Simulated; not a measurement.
# I5PrAg2Ga, a composed functional: a self-consistent calculation at fixed positions

Program: an electronic-structure code (development build), plane waves with its own PAW datasets. The cell is a stack of two films. It was generated, and needn't be a real material.

## Input

Lengths are in Å, energies in eV and positions fractional. Keys for the starting density, mixing and convergence are left out.

```yaml
crystal:
  lattice:
    - [4.549016, 0.05717, 0.045915]
    - [2.324019, 3.980978, 0.078131]
    - [0.192873, 0.267618, 19.096688]
  atoms:
    - { symbol: I, position: [0.023518, 0.949283, 0.073082] }
    - { symbol: I, position: [0.330761, 0.301526, 0.212784] }
    - { symbol: I, position: [0.640886, 0.646259, 0.363323] }
    - { symbol: I, position: [0.946076, 0.001184, 0.501565] }
    - { symbol: I, position: [0.306156, 0.331438, 0.637929] }
    - { symbol: Pr, position: [0.710761, 0.661791, 0.74729] }
    - { symbol: Ag, position: [0.732521, 0.655806, 0.94529] }
    - { symbol: Ag, position: [0.054351, 0.958259, 0.818528] }
    - { symbol: Ga, position: [0.382475, 0.319463, 0.877022] }
kpoints:
  mp_grid: { grid: [5, 5, 1], shift: [0.0, 0.0, 0.5] }
magnetization:
  spin_polarized: false
scf:
  occupations: { method: fermi_dirac }
  lower_state_search: standard
hamiltonian:
  pseudopotentials: { kind: paw }
  xc: { exchange: r2scan, correlation: pbesol }
basis:
  ecutwfc: 500
```

## Result

- Free energy: -63666.1413 eV per cell, -7074.0157 eV per atom (its zero depends on the PAW datasets)
- Energy extrapolated to zero smearing: -63665.8102 eV per cell
- Valence electrons: 149
- k-points at the start of the run: 13
- Spin: not polarised

Electrons near each atom are the smooth valence density's integral over a sphere (radii in Å: I 1.40, Pr 1.40, Ag 1.40, Ga 1.40). The spheres may overlap, only waves up to 11 Å⁻¹ are summed, and the values aren't ionic charges.

| Atom | Electrons |
|---|---|
| I 1 | 14.93 |
| I 2 | 14.87 |
| I 3 | 14.84 |
| I 4 | 14.95 |
| I 5 | 15.08 |
| Pr 6 | 10.34 |
| Ag 7 | 17.81 |
| Ag 8 | 18.17 |
| Ga 9 | 11.73 |

Long-wave Fourier components of the smooth valence density, as its integral over the cell times exp(-iG·r), in electrons:

| h k l | d, Å | Re | Im |
|---|---|---|---|
| 0 0 1 | 19.088 | 14.8 | 21.4 |
| 0 0 2 | 9.544 | -2.58 | 17.0 |
| 0 0 3 | 6.363 | -11.6 | 5.09 |
| 0 0 4 | 4.772 | -9.08 | -1.50 |
| 1 1 0 | 3.984 | -0.19 | 6.26 |
| 0 1 0 | 3.950 | 4.40 | 4.41 |
| 1 1 1 | 3.924 | -5.80 | 0.31 |
| 1 0 0 | 3.900 | 8.75 | -0.40 |
| 0 1 1 | 3.890 | -0.43 | 10.8 |
| 1 1 -1 | 3.876 | 1.36 | -1.76 |
| 0 1 -1 | 3.847 | 2.68 | 4.77 |
| 1 0 1 | 3.823 | 6.37 | 7.95 |
| 1 0 -1 | 3.818 | 2.65 | -8.15 |
| 0 0 5 | 3.818 | 2.17 | -6.40 |

This state isn't known to be the ground state.
